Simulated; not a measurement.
# Sr4Fe2F2O6, r2SCAN: a self-consistent calculation at fixed positions

Program: an electronic-structure code (development build), plane waves with its own PAW datasets. The cell is a slab in vacuum. It was generated, and needn't be a real material.

## Input

Lengths are in Å, energies in eV and positions fractional. Keys for the starting density, mixing and convergence are left out.

```yaml
crystal:
  lattice:
    - [3.774773, 0.0, 0.0]
    - [-0.026284, 3.771616, 0.0]
    - [0.0, 0.0, 27.69301953]
  atoms:
    - { symbol: Sr, position: [0.184078, 0.304675, 0.5494863] }
    - { symbol: Sr, position: [0.716757, 0.776974, 0.44215391] }
    - { symbol: Sr, position: [0.286407, 0.286963, 0.68228017] }
    - { symbol: Sr, position: [0.759659, 0.765756, 0.32418276] }
    - { symbol: Fe, position: [0.698624, 0.71032, 0.6165914] }
    - { symbol: Fe, position: [0.319568, 0.260269, 0.37433522] }
    - { symbol: F, position: [0.744582, 0.764691, 0.52693517] }
    - { symbol: F, position: [0.235944, 0.361214, 0.47425986] }
    - { symbol: O, position: [0.20999, 0.691456, 0.60456612] }
    - { symbol: O, position: [0.780426, 0.244944, 0.61318244] }
    - { symbol: O, position: [0.708752, 0.218226, 0.39592346] }
    - { symbol: O, position: [0.286551, 0.724514, 0.38715629] }
    - { symbol: O, position: [0.699885, 0.775366, 0.69306345] }
    - { symbol: O, position: [0.25644, 0.24921, 0.30693656] }
kpoints:
  mp_grid: { grid: [5, 5, 1], shift: [0.5, 0.5, 0.0] }
magnetization:
  spin_polarized: false
scf:
  occupations: { method: fermi_dirac, width: 0.087 }
  lower_state_search: "off"
hamiltonian:
  pseudopotentials: { kind: paw }
  xc: r2scan
efield:
  axis: 3
  dipole_correction: true
basis:
  ecutwfc: 500
```

## Result

- Free energy: -28232.9937 eV per cell, -2016.6424 eV per atom (its zero depends on the PAW datasets)
- Energy extrapolated to zero smearing: -28232.8865 eV per cell
- Valence electrons: 122
- k-points at the start of the run: 13
- Spin: not polarised

Electrons near each atom are the smooth valence density's integral over a sphere (radii in Å: Sr 1.40, Fe 1.40, F 0.96, O 0.95). The spheres may overlap, only waves up to 11 Å⁻¹ are summed, and the values aren't ionic charges.

| Atom | Electrons |
|---|---|
| Sr 1 | 8.42 |
| Sr 2 | 8.39 |
| Sr 3 | 8.08 |
| Sr 4 | 8.10 |
| Fe 5 | 16.52 |
| Fe 6 | 17.56 |
| F 7 | 6.75 |
| F 8 | 6.78 |
| O 9 | 5.80 |
| O 10 | 5.76 |
| O 11 | 5.96 |
| O 12 | 5.83 |
| O 13 | 5.58 |
| O 14 | 5.63 |

Long-wave Fourier components of the smooth valence density, as its integral over the cell times exp(-iG·r), in electrons:

| h k l | d, Å | Re | Im |
|---|---|---|---|
| 0 0 1 | 27.693 | -86.7 | -0.89 |
| 0 0 2 | 13.847 | 13.4 | 1.20 |
| 0 0 3 | 9.231 | 37.1 | 0.00 |
| 0 0 4 | 6.923 | -37.9 | -2.68 |
| 0 0 5 | 5.539 | 13.3 | 4.61 |
| 0 0 6 | 4.615 | 3.00 | -3.22 |
| 0 0 7 | 3.956 | -5.71 | -1.18 |
| 1 0 0 | 3.775 | -10.9 | 0.71 |
| 0 1 0 | 3.772 | -9.71 | 1.11 |
| 1 0 1 | 3.740 | -7.57 | 1.11 |
| 1 0 -1 | 3.740 | 20.5 | -3.52 |
| 0 1 1 | 3.737 | -5.45 | -5.57 |
| 0 1 -1 | 3.737 | 22.1 | 2.04 |
| 1 0 2 | 3.642 | 21.1 | -3.98 |

This state isn't known to be the ground state.
